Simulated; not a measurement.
# Ba2CaMoO6, a composed functional: a self-consistent calculation at fixed positions

Program: an electronic-structure code (development build), plane waves with its own PAW datasets. The cell matches entry 1563078 of the Crystallography Open Database, at 1.043 times its volume per atom.

## Input

Lengths are in Å, energies in eV and positions fractional. Keys for the starting density, mixing and convergence are left out.

```yaml
crystal:
  lattice:
    - [0.0, 4.24902, 4.24902]
    - [4.24902, 0.0, 4.24902]
    - [4.24902, 4.24902, 0.0]
  atoms:
    - { symbol: Ba, position: [0.25, 0.25, 0.25] }
    - { symbol: Ba, position: [0.75, 0.75, 0.75] }
    - { symbol: Ca, position: [0.0, 0.0, 0.0] }
    - { symbol: Mo, position: [0.5, 0.5, 0.5] }
    - { symbol: O, position: [0.72814, 0.27186, 0.27186] }
    - { symbol: O, position: [0.27186, 0.72814, 0.27186] }
    - { symbol: O, position: [0.27186, 0.72814, 0.72814] }
    - { symbol: O, position: [0.72814, 0.27186, 0.72814] }
    - { symbol: O, position: [0.27186, 0.27186, 0.72814] }
    - { symbol: O, position: [0.72814, 0.72814, 0.27186] }
kpoints:
  mp_grid: { grid: [4, 4, 4], shift: [0.0, 0.0, 0.0] }
magnetization:
  spin_polarized: false
scf:
  occupations: { method: gaussian, width: 0.0239 }
  lower_state_search: "off"
hamiltonian:
  pseudopotentials: { kind: paw }
  xc: { exchange: r2scan, correlation: pbesol }
basis:
  ecutwfc: 500
```

## Result

- Free energy: -22182.8151 eV per cell, -2218.2815 eV per atom (its zero depends on the PAW datasets)
- Energy extrapolated to zero smearing: -22182.8151 eV per cell
- Valence electrons: 80
- k-points at the start of the run: 8
- Spin: not polarised

Electrons near each atom are the smooth valence density's integral over a sphere (radii in Å: Ba 1.40, Ca 1.40, Mo 1.40, O 0.95). The spheres may overlap, only waves up to 11 Å⁻¹ are summed, and the values aren't ionic charges.

| Atom | Electrons |
|---|---|
| Ba 1 | 7.32 |
| Ba 2 | 7.32 |
| Ca 3 | 8.69 |
| Mo 4 | 13.49 |
| O 5 | 5.74 |
| O 6 | 5.74 |
| O 7 | 5.74 |
| O 8 | 5.74 |
| O 9 | 5.74 |
| O 10 | 5.74 |

Long-wave Fourier components of the smooth valence density, as its integral over the cell times exp(-iG·r), in electrons:

| h k l | d, Å | Re | Im |
|---|---|---|---|
| 0 0 1 | 4.906 | -7.43 | 0.00 |
| 0 1 0 | 4.906 | -7.43 | 0.00 |
| 1 0 0 | 4.906 | -7.43 | 0.00 |
| 1 1 1 | 4.906 | -7.43 | 0.00 |
| 0 1 1 | 4.249 | 17.0 | 0.00 |
| 1 0 1 | 4.249 | 17.0 | 0.00 |
| 1 1 0 | 4.249 | 17.0 | 0.00 |
| 1 2 1 | 3.005 | 11.4 | 0.00 |
| 2 1 1 | 3.005 | 11.4 | 0.00 |
| 0 1 -1 | 3.005 | 11.4 | 0.00 |
| 1 0 -1 | 3.005 | 11.4 | 0.00 |
| 1 1 2 | 3.005 | 11.4 | 0.00 |
| 1 -1 0 | 3.005 | 11.4 | 0.00 |
| 0 1 2 | 2.562 | -0.26 | 0.00 |

This state isn't known to be the ground state.
